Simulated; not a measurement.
# Tl2Cl8Ba2, r2SCAN: a self-consistent calculation at fixed positions

Program: an electronic-structure code (development build), plane waves with its own PAW datasets. The cell is a known structure type with other elements put in, at an estimated volume, with no exact symmetry. It was generated, and needn't be a real material.

## Input

Lengths are in Å, energies in eV and positions fractional. Keys for the starting density, mixing and convergence are left out.

```yaml
crystal:
  lattice:
    - [0.04228633, 6.88885627, -0.08430966]
    - [6.99338712, 0.04228633, -0.29545458]
    - [3.84636529, 3.55931873, -7.65988548]
  atoms:
    - { symbol: Tl, position: [0.371341, 0.118683, 0.754913] }
    - { symbol: Tl, position: [0.621262, 0.874636, 0.26133] }
    - { symbol: Cl, position: [0.697687, 0.365239, 0.581065] }
    - { symbol: Cl, position: [0.872623, 0.71519, 0.07973] }
    - { symbol: Cl, position: [0.220311, 0.046647, 0.577598] }
    - { symbol: Cl, position: [0.549395, 0.219365, 0.070243] }
    - { symbol: Cl, position: [0.283657, 0.636707, 0.415289] }
    - { symbol: Cl, position: [0.122309, 0.282717, 0.915512] }
    - { symbol: Cl, position: [0.793041, 0.958135, 0.417764] }
    - { symbol: Cl, position: [0.449112, 0.794068, 0.920378] }
    - { symbol: Ba, position: [0.874075, 0.632164, 0.73902] }
    - { symbol: Ba, position: [0.129389, 0.368883, 0.238728] }
kpoints:
  mp_grid: { grid: [3, 3, 3], shift: [0.5, 0.0, 0.5] }
magnetization:
  spin_polarized: false
scf:
  occupations: { method: fermi_dirac }
  lower_state_search: "off"
hamiltonian:
  pseudopotentials: { kind: paw }
  xc: r2scan
basis:
  ecutwfc: 500
```

## Result

- Free energy: -43533.7415 eV per cell, -3627.8118 eV per atom (its zero depends on the PAW datasets)
- Energy extrapolated to zero smearing: -43533.6523 eV per cell
- Valence electrons: 102
- k-points at the start of the run: 14
- Spin: not polarised

Electrons near each atom are the smooth valence density's integral over a sphere (radii in Å: Tl 1.40, Cl 1.28, Ba 1.40). The spheres may overlap, only waves up to 11 Å⁻¹ are summed, and the values aren't ionic charges.

| Atom | Electrons |
|---|---|
| Tl 1 | 11.53 |
| Tl 2 | 11.49 |
| Cl 3 | 6.31 |
| Cl 4 | 6.25 |
| Cl 5 | 6.26 |
| Cl 6 | 6.30 |
| Cl 7 | 6.31 |
| Cl 8 | 6.26 |
| Cl 9 | 6.30 |
| Cl 10 | 6.34 |
| Ba 11 | 7.30 |
| Ba 12 | 7.30 |

Long-wave Fourier components of the smooth valence density, as its integral over the cell times exp(-iG·r), in electrons:

| h k l | d, Å | Re | Im |
|---|---|---|---|
| 0 0 1 | 7.448 | -0.22 | 0.14 |
| 0 1 1 | 6.535 | 7.65 | -1.05 |
| 1 0 1 | 6.309 | 8.65 | -1.19 |
| 1 0 0 | 6.195 | -8.57 | -0.62 |
| 0 1 0 | 6.117 | 9.69 | 0.15 |
| 1 1 1 | 4.926 | 0.65 | -0.82 |
| 1 -1 0 | 4.874 | -0.08 | -0.74 |
| 1 1 2 | 4.264 | 30.1 | 0.93 |
| 0 1 2 | 4.220 | -12.4 | 2.11 |
| 1 -1 -1 | 4.161 | -28.3 | 0.10 |
| 1 0 2 | 4.074 | 11.2 | -1.04 |
| 1 -1 1 | 4.000 | 28.5 | -0.27 |
| 1 0 -1 | 3.982 | -11.3 | -0.58 |
| 1 1 0 | 3.969 | -26.6 | -0.25 |

This state isn't known to be the ground state.
